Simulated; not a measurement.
# Se4Na4K4, PBEsol with spin-orbit coupling: a self-consistent calculation at fixed positions

Program: an electronic-structure code (development build), plane waves with its own PAW datasets. The cell is strained, with displaced atoms. It was generated, and needn't be a real material.

## Input

Lengths are in Å, energies in eV and positions fractional. Keys for the starting density, mixing and convergence are left out.

```yaml
crystal:
  lattice:
    - [8.16408, 0.029491, -0.111584]
    - [0.017618, 4.893846, 0.063067]
    - [-0.119722, 0.113264, 8.423602]
  atoms:
    - { symbol: Se, position: [0.227742, 0.19653, 0.41409] }
    - { symbol: Se, position: [0.26589, 0.814608, 0.905443] }
    - { symbol: Se, position: [0.690813, 0.27676, 0.116645] }
    - { symbol: Se, position: [0.758119, 0.715388, 0.59414] }
    - { symbol: Na, position: [0.320487, 0.299128, 0.103158] }
    - { symbol: Na, position: [0.125446, 0.78281, 0.625252] }
    - { symbol: Na, position: [0.830034, 0.238111, 0.436997] }
    - { symbol: Na, position: [0.646719, 0.754705, 0.927612] }
    - { symbol: K, position: [0.45454, 0.316221, 0.690034] }
    - { symbol: K, position: [0.008304, 0.760314, 0.167711] }
    - { symbol: K, position: [0.971194, 0.257007, 0.812057] }
    - { symbol: K, position: [0.52079, 0.808646, 0.301817] }
kpoints:
  mp_grid: { grid: [3, 4, 2], shift: [0.5, 0.0, 0.5] }
magnetization:
  noncollinear: true
  spin_orbit: true
scf:
  occupations: { method: fermi_dirac }
hamiltonian:
  pseudopotentials: { kind: paw_fr }
  xc: pbesol
basis:
  ecutwfc: 420
```

## Result

- Free energy: -33677.5047 eV per cell, -2806.4587 eV per atom (its zero depends on the PAW datasets)
- Energy extrapolated to zero smearing: -33677.5047 eV per cell
- Valence electrons: 136
- k-points at the start of the run: 12
- Spin: spinor wavefunctions, with every site's spin moment under 0.01 μB

Electrons near each atom are the smooth valence density's integral over a sphere (radii in Å: Se 1.40, Na 1.40, K 1.40). The spheres may overlap, only waves up to 11 Å⁻¹ are summed, and the values aren't ionic charges.

| Atom | Electrons |
|---|---|
| Se 1 | 15.00 |
| Se 2 | 15.04 |
| Se 3 | 15.01 |
| Se 4 | 15.02 |
| Na 5 | 8.30 |
| Na 6 | 8.37 |
| Na 7 | 8.30 |
| Na 8 | 8.29 |
| K 9 | 7.86 |
| K 10 | 7.85 |
| K 11 | 7.85 |
| K 12 | 7.88 |

Long-wave Fourier components of the smooth valence density, as the integral over the cell of the density times exp(-iG·r), in electrons:

| h k l | d, Å | Re | Im |
|---|---|---|---|
| 0 0 1 | 8.419 | 0.23 | 0.60 |
| 1 0 0 | 8.162 | -2.66 | -0.55 |
| 1 0 -1 | 5.944 | -13.4 | -8.56 |
| 1 0 1 | 5.780 | -8.35 | 1.87 |
| 0 1 0 | 4.892 | 4.64 | -0.13 |
| 0 1 1 | 4.280 | -23.7 | 1.72 |
| 1 1 0 | 4.211 | 0.65 | -9.50 |
| 0 0 2 | 4.210 | 11.7 | -6.37 |
| 0 1 -1 | 4.182 | 20.4 | 6.38 |
| 1 -1 0 | 4.182 | 5.86 | -14.2 |
| 2 0 0 | 4.081 | -34.9 | -7.67 |
| 1 -1 -1 | 3.802 | -21.7 | -2.35 |
| 1 0 -2 | 3.785 | -22.0 | 1.08 |
| 1 1 1 | 3.779 | 23.8 | 6.57 |

This state isn't known to be the ground state.
